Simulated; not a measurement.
# TeAg2Ni3S6, a composed functional: a self-consistent calculation at fixed positions

Program: an electronic-structure code (development build), plane waves with its own PAW datasets. The cell is a known structure type with other elements put in, at an estimated volume. It was generated, and needn't be a real material.

## Input

Lengths are in Å, energies in eV and positions fractional. Keys for the starting density, mixing and convergence are left out.

```yaml
crystal:
  lattice:
    - [2.73924824, 4.7445167, 0.0]
    - [-2.73924824, 4.7445167, 0.0]
    - [0.0, 0.0, 7.94331017]
  atoms:
    - { symbol: Te, position: [0.0, 0.0, 0.0] }
    - { symbol: Ag, position: [0.3333, 0.3334, 0.0] }
    - { symbol: Ag, position: [0.6667, 0.6666, 0.0] }
    - { symbol: Ni, position: [0.3409, 0.6591, 0.5] }
    - { symbol: Ni, position: [0.6591, 0.0, 0.5] }
    - { symbol: Ni, position: [0.0, 0.3409, 0.5] }
    - { symbol: S, position: [0.6667, 0.6666, 0.3153] }
    - { symbol: S, position: [0.6666, 0.6667, 0.6847] }
    - { symbol: S, position: [0.3333, 0.3334, 0.3153] }
    - { symbol: S, position: [0.3333, 0.3333, 0.6847] }
    - { symbol: S, position: [0.0, 0.0, 0.3254] }
    - { symbol: S, position: [0.0, 0.0, 0.6746] }
kpoints:
  mp_grid: { grid: [4, 4, 3], shift: [0.0, 0.0, 0.0] }
magnetization:
  spin_polarized: false
scf:
  occupations: { method: cold, width: 0.2492 }
  lower_state_search: "off"
hamiltonian:
  pseudopotentials: { kind: paw }
  xc: { exchange: { pbe: 0.64, b88: 0.36 }, correlation: pbesol }
basis:
  ecutwfc: 420
```

## Result

- Free energy: -45188.3847 eV per cell, -3765.6987 eV per atom (its zero depends on the PAW datasets)
- Energy extrapolated to zero smearing: -45188.3562 eV per cell
- Valence electrons: 144
- k-points at the start of the run: 17
- Spin: not polarised

Electrons near each atom are the smooth valence density's integral over a sphere (radii in Å: Te 1.40, Ag 1.40, Ni 1.38, S 1.32). The spheres may overlap, only waves up to 11 Å⁻¹ are summed, and the values aren't ionic charges.

| Atom | Electrons |
|---|---|
| Te 1 | 14.07 |
| Ag 2 | 18.04 |
| Ag 3 | 18.04 |
| Ni 4 | 17.97 |
| Ni 5 | 17.97 |
| Ni 6 | 17.97 |
| S 7 | 5.32 |
| S 8 | 5.32 |
| S 9 | 5.32 |
| S 10 | 5.32 |
| S 11 | 5.35 |
| S 12 | 5.35 |

Long-wave Fourier components of the smooth valence density, as its integral over the cell times exp(-iG·r), in electrons:

| h k l | d, Å | Re | Im |
|---|---|---|---|
| 0 0 1 | 7.943 | -14.7 | 0.00 |
| 0 1 0 | 4.745 | -4.69 | 0.00 |
| 1 0 0 | 4.745 | -4.67 | 0.00 |
| 1 1 0 | 4.745 | -4.67 | 0.00 |
| 0 1 1 | 4.073 | -2.60 | 0.00 |
| 0 1 -1 | 4.073 | -2.60 | 0.00 |
| 1 0 1 | 4.073 | -2.59 | 0.00 |
| 1 0 -1 | 4.073 | -2.59 | 0.00 |
| 1 1 1 | 4.073 | -2.59 | 0.00 |
| 1 1 -1 | 4.073 | -2.59 | 0.00 |
| 0 0 2 | 3.972 | 72.1 | 0.00 |
| 0 1 2 | 3.046 | -3.86 | 0.00 |
| 0 1 -2 | 3.046 | -3.86 | 0.00 |
| 1 0 2 | 3.046 | -3.84 | 0.00 |

This state isn't known to be the ground state.
